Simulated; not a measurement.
# Pb2Cs2I4Br2, r2SCAN: a self-consistent calculation at fixed positions

Program: an electronic-structure code (development build), plane waves with its own PAW datasets. The cell is a slab in vacuum. It was generated, and needn't be a real material.

## Input

Lengths are in Å, energies in eV and positions fractional. Keys for the starting density, mixing and convergence are left out.

```yaml
crystal:
  lattice:
    - [5.824526, 0.0, 0.0]
    - [0.056827, 15.441183, 0.0]
    - [0.0, 0.0, 20.25855773]
  atoms:
    - { symbol: Pb, position: [0.026703, 0.024825, 0.41957577] }
    - { symbol: Pb, position: [0.954341, 0.515003, 0.43083872] }
    - { symbol: Cs, position: [0.363153, 0.228315, 0.44178009] }
    - { symbol: Cs, position: [0.689491, 0.744456, 0.45341819] }
    - { symbol: I, position: [0.980001, 0.134721, 0.55620939] }
    - { symbol: I, position: [0.937907, 0.686549, 0.57970964] }
    - { symbol: I, position: [0.953804, 0.856135, 0.58042423] }
    - { symbol: I, position: [0.952049, 0.35973, 0.56318183] }
    - { symbol: Br, position: [0.510013, 0.974429, 0.43036456] }
    - { symbol: Br, position: [0.429454, 0.498849, 0.45204708] }
kpoints:
  mp_grid: { grid: [3, 2, 1], shift: [0.5, 0.5, 0.0] }
magnetization:
  spin_polarized: false
scf:
  occupations: { method: fermi_dirac }
  lower_state_search: "off"
hamiltonian:
  pseudopotentials: { kind: paw }
  xc: r2scan
efield:
  axis: 3
  dipole_correction: true
basis:
  ecutwfc: 500
```

## Result

- Free energy: -70915.9747 eV per cell, -7091.5975 eV per atom (its zero depends on the PAW datasets)
- Energy extrapolated to zero smearing: -70915.8685 eV per cell
- Valence electrons: 128
- k-points at the start of the run: 3
- Spin: not polarised

Electrons near each atom are the smooth valence density's integral over a sphere (radii in Å: Pb 1.40, Cs 1.40, I 1.40, Br 1.40). The spheres may overlap, only waves up to 11 Å⁻¹ are summed, and the values aren't ionic charges.

| Atom | Electrons |
|---|---|
| Pb 1 | 11.84 |
| Pb 2 | 11.82 |
| Cs 3 | 6.68 |
| Cs 4 | 6.72 |
| I 5 | 15.04 |
| I 6 | 15.14 |
| I 7 | 15.10 |
| I 8 | 15.02 |
| Br 9 | 6.06 |
| Br 10 | 6.07 |

Long-wave Fourier components of the smooth valence density, as its integral over the cell times exp(-iG·r), in electrons:

| h k l | d, Å | Re | Im |
|---|---|---|---|
| 0 0 1 | 20.259 | -114 | 5.74 |
| 0 1 0 | 15.441 | 4.90 | 3.19 |
| 0 1 1 | 12.281 | -8.56 | -2.06 |
| 0 1 -1 | 12.281 | 1.19 | -1.29 |
| 0 0 2 | 10.129 | 78.5 | -10.1 |
| 0 1 2 | 8.470 | 7.73 | -2.08 |
| 0 1 -2 | 8.470 | -6.48 | -2.18 |
| 0 2 0 | 7.721 | 2.77 | -2.60 |
| 0 2 1 | 7.214 | -7.41 | -16.5 |
| 0 2 -1 | 7.214 | 3.15 | 21.9 |
| 0 0 3 | 6.753 | -31.7 | 12.0 |
| 0 1 3 | 6.187 | -2.54 | 7.72 |
| 0 1 -3 | 6.187 | 8.28 | 5.18 |
| 0 2 2 | 6.140 | 9.32 | 29.8 |

This state isn't known to be the ground state.
